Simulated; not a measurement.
# Mg2I4, PBE: a self-consistent calculation at fixed positions

Program: an electronic-structure code (development build), plane waves with its own PAW datasets. The cell is strained, with displaced atoms. It was generated, and needn't be a real material.

## Input

Lengths are in Å, energies in eV and positions fractional. Keys for the starting density, mixing and convergence are left out.

```yaml
crystal:
  lattice:
    - [6.148223, 3.45312, -0.105636]
    - [-2.08598, 3.516465, -0.068722]
    - [4.08661, -0.18037, 6.840092]
  atoms:
    - { symbol: Mg, position: [0.013922, 0.023384, 0.99651] }
    - { symbol: Mg, position: [0.521369, 0.530293, 0.002726] }
    - { symbol: I, position: [0.295365, 0.367792, 0.74169] }
    - { symbol: I, position: [0.777312, 0.859936, 0.767488] }
    - { symbol: I, position: [0.234241, 0.11624, 0.235985] }
    - { symbol: I, position: [0.700486, 0.622815, 0.258708] }
kpoints:
  mp_grid: { grid: [3, 5, 3], shift: [0.5, 0.5, 0.5] }
magnetization:
  spin_polarized: false
scf:
  occupations: { method: gaussian, width: 0.0409 }
  lower_state_search: "off"
hamiltonian:
  pseudopotentials: { kind: paw }
  xc: pbe
basis:
  ecutwfc: 420
```

## Result

- Free energy: -33905.2562 eV per cell, -5650.8760 eV per atom (its zero depends on the PAW datasets)
- Energy extrapolated to zero smearing: -33905.2562 eV per cell
- Valence electrons: 88
- k-points at the start of the run: 23
- Spin: not polarised

Electrons near each atom are the smooth valence density's integral over a sphere (radii in Å: Mg 1.40, I 1.40). The spheres may overlap, only waves up to 11 Å⁻¹ are summed, and the values aren't ionic charges.

| Atom | Electrons |
|---|---|
| Mg 1 | 8.79 |
| Mg 2 | 8.94 |
| I 3 | 15.14 |
| I 4 | 15.19 |
| I 5 | 15.16 |
| I 6 | 15.15 |

Long-wave Fourier components of the smooth valence density, as its integral over the cell times exp(-iG·r), in electrons:

| h k l | d, Å | Re | Im |
|---|---|---|---|
| 0 0 1 | 6.853 | 19.4 | 0.00 |
| 1 0 0 | 6.346 | -4.70 | 0.14 |
| 1 0 1 | 6.192 | 0.04 | 2.46 |
| 0 1 -1 | 3.952 | 2.54 | 1.20 |
| 1 0 -1 | 3.888 | 1.39 | -0.89 |
| 0 1 0 | 3.880 | -0.07 | 1.11 |
| 1 0 2 | 3.782 | -3.20 | 1.49 |
| 1 -1 1 | 3.573 | -8.24 | 2.56 |
| 2 0 1 | 3.524 | -5.53 | -2.88 |
| 1 1 0 | 3.498 | -10.8 | -5.18 |
| 0 0 2 | 3.427 | -29.6 | 0.61 |
| 1 -1 2 | 3.187 | -22.7 | 3.85 |
| 2 0 0 | 3.173 | -24.0 | -2.19 |
| 1 1 -1 | 3.173 | 48.1 | -2.44 |

This state isn't known to be the ground state.
